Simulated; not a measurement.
# O4K2Y2, PBE: a self-consistent calculation at fixed positions

Program: an electronic-structure code (development build), plane waves with its own PAW datasets. The cell is a known structure type with other elements put in, at an estimated volume. It was generated, and needn't be a real material.

## Input

Lengths are in Å, energies in eV and positions fractional. Keys for the starting density, mixing and convergence are left out.

```yaml
crystal:
  lattice:
    - [4.099852, 0.0, 0.0]
    - [0.0, 4.099852, 0.0]
    - [0.0, 0.0, 8.507381]
  atoms:
    - { symbol: O, position: [0.75, 0.25, 0.0] }
    - { symbol: O, position: [0.25, 0.75, 0.0] }
    - { symbol: K, position: [0.25, 0.25, 0.6598] }
    - { symbol: K, position: [0.75, 0.75, 0.3402] }
    - { symbol: "Y", position: [0.25, 0.25, 0.0768] }
    - { symbol: "Y", position: [0.75, 0.75, 0.9232] }
    - { symbol: O, position: [0.25, 0.25, 0.3188] }
    - { symbol: O, position: [0.75, 0.75, 0.6812] }
kpoints:
  mp_grid: { grid: [5, 5, 2], shift: [0.0, 0.0, 0.5] }
magnetization:
  spin_polarized: false
scf:
  occupations: { method: fermi_dirac, width: 0.0175 }
  lower_state_search: "off"
hamiltonian:
  pseudopotentials: { kind: paw }
  xc: pbe
basis:
  ecutwfc: 420
```

## Result

- Free energy: -13052.1220 eV per cell, -1631.5152 eV per atom (its zero depends on the PAW datasets)
- Energy extrapolated to zero smearing: -13052.1220 eV per cell
- Valence electrons: 64
- k-points at the start of the run: 6
- Spin: not polarised

Electrons near each atom are the smooth valence density's integral over a sphere (radii in Å: O 0.95, K 1.40, Y 1.40). The spheres may overlap, only waves up to 11 Å⁻¹ are summed, and the values aren't ionic charges.

| Atom | Electrons |
|---|---|
| O 1 | 5.84 |
| O 2 | 5.84 |
| K 3 | 7.85 |
| K 4 | 7.85 |
| Y 5 | 9.56 |
| Y 6 | 9.56 |
| O 7 | 5.59 |
| O 8 | 5.59 |

Long-wave Fourier components of the smooth valence density, as the integral over the cell of the density times exp(-iG·r), in electrons:

| h k l | d, Å | Re | Im |
|---|---|---|---|
| 0 0 1 | 8.507 | 15.1 | 0.00 |
| 0 0 2 | 4.254 | 6.37 | 0.00 |
| 0 1 1 | 3.693 | -5.51 | 0.00 |
| 0 1 -1 | 3.693 | 5.51 | 0.00 |
| 1 0 1 | 3.693 | -5.51 | 0.00 |
| 1 0 -1 | 3.693 | 5.51 | 0.00 |
| 0 1 2 | 2.952 | -10.8 | 0.00 |
| 0 1 -2 | 2.952 | 10.8 | 0.00 |
| 1 0 2 | 2.952 | -10.8 | 0.00 |
| 1 0 -2 | 2.952 | 10.8 | 0.00 |
| 1 1 0 | 2.899 | -20.1 | 0.00 |
| 1 -1 0 | 2.899 | 20.1 | 0.00 |
| 0 0 3 | 2.836 | 28.4 | 0.00 |
| 1 1 1 | 2.744 | 8.62 | 0.00 |

This state isn't known to be the ground state.
